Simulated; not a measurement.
# CdTlSe2, a composed functional: a self-consistent calculation at fixed positions

Program: an electronic-structure code (development build), plane waves with its own PAW datasets. The cell is a known structure type with other elements put in, at an estimated volume, with no exact symmetry. It was generated, and needn't be a real material.

## Input

Lengths are in Å, energies in eV and positions fractional. Keys for the starting density, mixing and convergence are left out.

```yaml
crystal:
  lattice:
    - [1.89171901, 3.27371254, 0.01005741]
    - [-1.91266904, 3.28580787, 0.00818473]
    - [0.00349901, 0.0196762, 7.12905561]
  atoms:
    - { symbol: Cd, position: [0.068657, 0.991756, 0.003568] }
    - { symbol: Tl, position: [0.046985, 0.963444, 0.49791] }
    - { symbol: Se, position: [0.355852, 0.340688, 0.256649] }
    - { symbol: Se, position: [0.669416, 0.678895, 0.763557] }
kpoints:
  mp_grid: { grid: [6, 5, 3], shift: [0.0, 0.0, 0.0] }
magnetization:
  spin_polarized: false
scf:
  occupations: { method: fermi_dirac }
  lower_state_search: "off"
hamiltonian:
  pseudopotentials: { kind: paw }
  xc: { exchange: { b88: 0.75, pbe: 0.25 }, correlation: pbe }
basis:
  ecutwfc: 420
```

## Result

- Free energy: -30700.4062 eV per cell, -7675.1016 eV per atom (its zero depends on the PAW datasets)
- Energy extrapolated to zero smearing: -30700.3889 eV per cell
- Valence electrons: 65
- k-points at the start of the run: 46
- Spin: not polarised

Electrons near each atom are the smooth valence density's integral over a sphere (radii in Å: Cd 1.40, Tl 1.40, Se 1.40). The spheres may overlap, only waves up to 11 Å⁻¹ are summed, and the values aren't ionic charges.

| Atom | Electrons |
|---|---|
| Cd 1 | 18.69 |
| Tl 2 | 11.33 |
| Se 3 | 15.09 |
| Se 4 | 15.07 |

Long-wave Fourier components of the smooth valence density, as its integral over the cell times exp(-iG·r), in electrons:

| h k l | d, Å | Re | Im |
|---|---|---|---|
| 0 0 1 | 7.129 | 7.65 | -0.58 |
| 0 0 2 | 3.564 | -1.01 | 2.60 |
| 0 1 0 | 3.300 | 10.4 | 3.14 |
| 1 0 0 | 3.282 | 7.46 | -7.12 |
| 1 1 0 | 3.280 | 10.3 | -4.28 |
| 0 1 1 | 2.997 | -12.4 | 1.16 |
| 0 1 -1 | 2.993 | 25.4 | -0.44 |
| 1 1 1 | 2.986 | 24.1 | -8.75 |
| 1 0 1 | 2.985 | -12.7 | -1.37 |
| 1 0 -1 | 2.977 | 23.5 | -3.52 |
| 1 1 -1 | 2.973 | -13.7 | -2.64 |
| 0 1 2 | 2.424 | 24.7 | -0.12 |
| 1 1 2 | 2.420 | 24.5 | -7.34 |
| 0 1 -2 | 2.419 | 26.2 | 2.81 |

This state isn't known to be the ground state.
